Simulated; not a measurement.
# LuSi2Os2, HSE06: a self-consistent calculation at fixed positions

Program: an electronic-structure code (development build), plane waves with its own PAW datasets. The cell is a known structure type with other elements put in, at an estimated volume. It was generated, and needn't be a real material.

## Input

Lengths are in Å, energies in eV and positions fractional. Keys for the starting density, mixing and convergence are left out.

```yaml
crystal:
  lattice:
    - [0.0, 4.213813, 0.0]
    - [4.213813, 0.0, 0.0]
    - [2.106906, 2.106906, -4.79738]
  atoms:
    - { symbol: Lu, position: [0.0, 0.0, 0.0] }
    - { symbol: Si, position: [0.378, 0.378, 0.244] }
    - { symbol: Si, position: [0.622, 0.622, 0.756] }
    - { symbol: Os, position: [0.75, 0.25, 0.5] }
    - { symbol: Os, position: [0.25, 0.75, 0.5] }
kpoints:
  mp_grid: { grid: [3, 3, 3], shift: [0, 0, 0] }
magnetization:
  spin_polarized: false
scf:
  occupations: { method: gaussian, width: 0.1851 }
hamiltonian:
  pseudopotentials: { kind: paw }
  xc: hse06
basis:
  ecutwfc: 420
```

## Result

The hybrid ran on the mesh above. Its free energy and density were then corrected to a 5×5×4 mesh, by adding the change that a PBE run showed between the two meshes.

- Free energy: -38780.0931 eV per cell, -7756.0186 eV per atom (its zero depends on the PAW datasets)
- Valence electrons: 65
- k-points at the start of the run: 6
- Spin: not polarised

Electrons near each atom are the smooth valence density's integral over a sphere (radii in Å: Lu 1.40, Si 1.40, Os 1.40). The spheres may overlap, only waves up to 11 Å⁻¹ are summed, and the values aren't ionic charges.

| Atom | Electrons |
|---|---|
| Lu 1 | 22.75 |
| Si 2 | 4.01 |
| Si 3 | 4.01 |
| Os 4 | 15.05 |
| Os 5 | 15.05 |

Long-wave Fourier components of the smooth valence density, as its integral over the cell times exp(-iG·r), in electrons:

| h k l | d, Å | Re | Im |
|---|---|---|---|
| 0 0 1 | 4.797 | -4.29 | 0.00 |
| 0 1 1 | 3.858 | 16.7 | 0.00 |
| 1 0 1 | 3.858 | 16.7 | 0.00 |
| 0 1 0 | 3.858 | 16.7 | 0.00 |
| 1 0 0 | 3.858 | 16.7 | 0.00 |
| 1 1 1 | 2.980 | 1.09 | 0.00 |
| 1 -1 0 | 2.980 | 1.09 | 0.00 |
| 0 1 2 | 2.548 | 16.2 | 0.00 |
| 0 1 -1 | 2.548 | 16.2 | 0.00 |
| 1 0 2 | 2.548 | 16.2 | 0.00 |
| 1 0 -1 | 2.548 | 16.2 | 0.00 |
| 1 1 0 | 2.531 | 30.2 | 0.00 |
| 1 1 2 | 2.531 | 30.2 | 0.00 |
| 1 -1 1 | 2.531 | 30.2 | 0.00 |

This state isn't known to be the ground state.
